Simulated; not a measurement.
# HfF6Rb2, PBE: a self-consistent calculation at fixed positions

Program: an electronic-structure code (development build), plane waves with its own PAW datasets. The cell matches entry 1534288 of the Crystallography Open Database, at 1.024 times its volume per atom.

## Input

Lengths are in Å, energies in eV and positions fractional. Keys for the starting density, mixing and convergence are left out.

```yaml
crystal:
  lattice:
    - [6.183132, 0.0, 0.0]
    - [-3.091566, 5.35475, 0.0]
    - [0.0, 0.0, 4.853567]
  atoms:
    - { symbol: Hf, position: [0.0, 0.0, 0.0] }
    - { symbol: F, position: [0.167, 0.833, 0.206] }
    - { symbol: F, position: [0.167, 0.334, 0.206] }
    - { symbol: F, position: [0.666, 0.833, 0.206] }
    - { symbol: F, position: [0.833, 0.167, 0.794] }
    - { symbol: F, position: [0.334, 0.167, 0.794] }
    - { symbol: F, position: [0.833, 0.666, 0.794] }
    - { symbol: Rb, position: [0.3333, 0.6667, 0.691] }
    - { symbol: Rb, position: [0.6667, 0.3333, 0.309] }
kpoints:
  mp_grid: { grid: [4, 4, 4], shift: [0.0, 0.0, 0.0] }
magnetization:
  spin_polarized: false
scf:
  occupations: { method: fermi_dirac, width: 0.0556 }
  lower_state_search: "off"
hamiltonian:
  pseudopotentials: { kind: paw }
  xc: pbe
basis:
  ecutwfc: 420
```

## Result

- Free energy: -27120.0897 eV per cell, -3013.3433 eV per atom (its zero depends on the PAW datasets)
- Energy extrapolated to zero smearing: -27120.0897 eV per cell
- Valence electrons: 86
- k-points at the start of the run: 24
- Spin: not polarised

Electrons near each atom are the smooth valence density's integral over a sphere (radii in Å: Hf 1.40, F 0.96, Rb 1.40). The spheres may overlap, only waves up to 11 Å⁻¹ are summed, and the values aren't ionic charges.

| Atom | Electrons |
|---|---|
| Hf 1 | 24.28 |
| F 2 | 6.72 |
| F 3 | 6.72 |
| F 4 | 6.72 |
| F 5 | 6.72 |
| F 6 | 6.72 |
| F 7 | 6.72 |
| Rb 8 | 7.45 |
| Rb 9 | 7.45 |

Long-wave Fourier components of the smooth valence density, as its integral over the cell times exp(-iG·r), in electrons:

| h k l | d, Å | Re | Im |
|---|---|---|---|
| 1 0 0 | 5.355 | 21.8 | 0.00 |
| 0 1 0 | 5.355 | 21.8 | 0.00 |
| 1 -1 0 | 5.355 | 21.8 | 0.00 |
| 0 0 1 | 4.854 | 27.5 | 0.00 |
| 1 0 1 | 3.596 | 20.8 | 0.00 |
| 1 0 -1 | 3.596 | 24.3 | 0.00 |
| 0 1 1 | 3.596 | 24.3 | 0.00 |
| 0 1 -1 | 3.596 | 20.8 | 0.00 |
| 1 -1 1 | 3.596 | 24.3 | 0.00 |
| 1 -1 -1 | 3.596 | 20.8 | 0.00 |
| 1 1 0 | 3.092 | 15.0 | 0.00 |
| 2 -1 0 | 3.092 | 15.0 | 0.00 |
| 1 -2 0 | 3.092 | 15.0 | 0.00 |
| 2 0 0 | 2.677 | -3.07 | 0.00 |

This state isn't known to be the ground state.
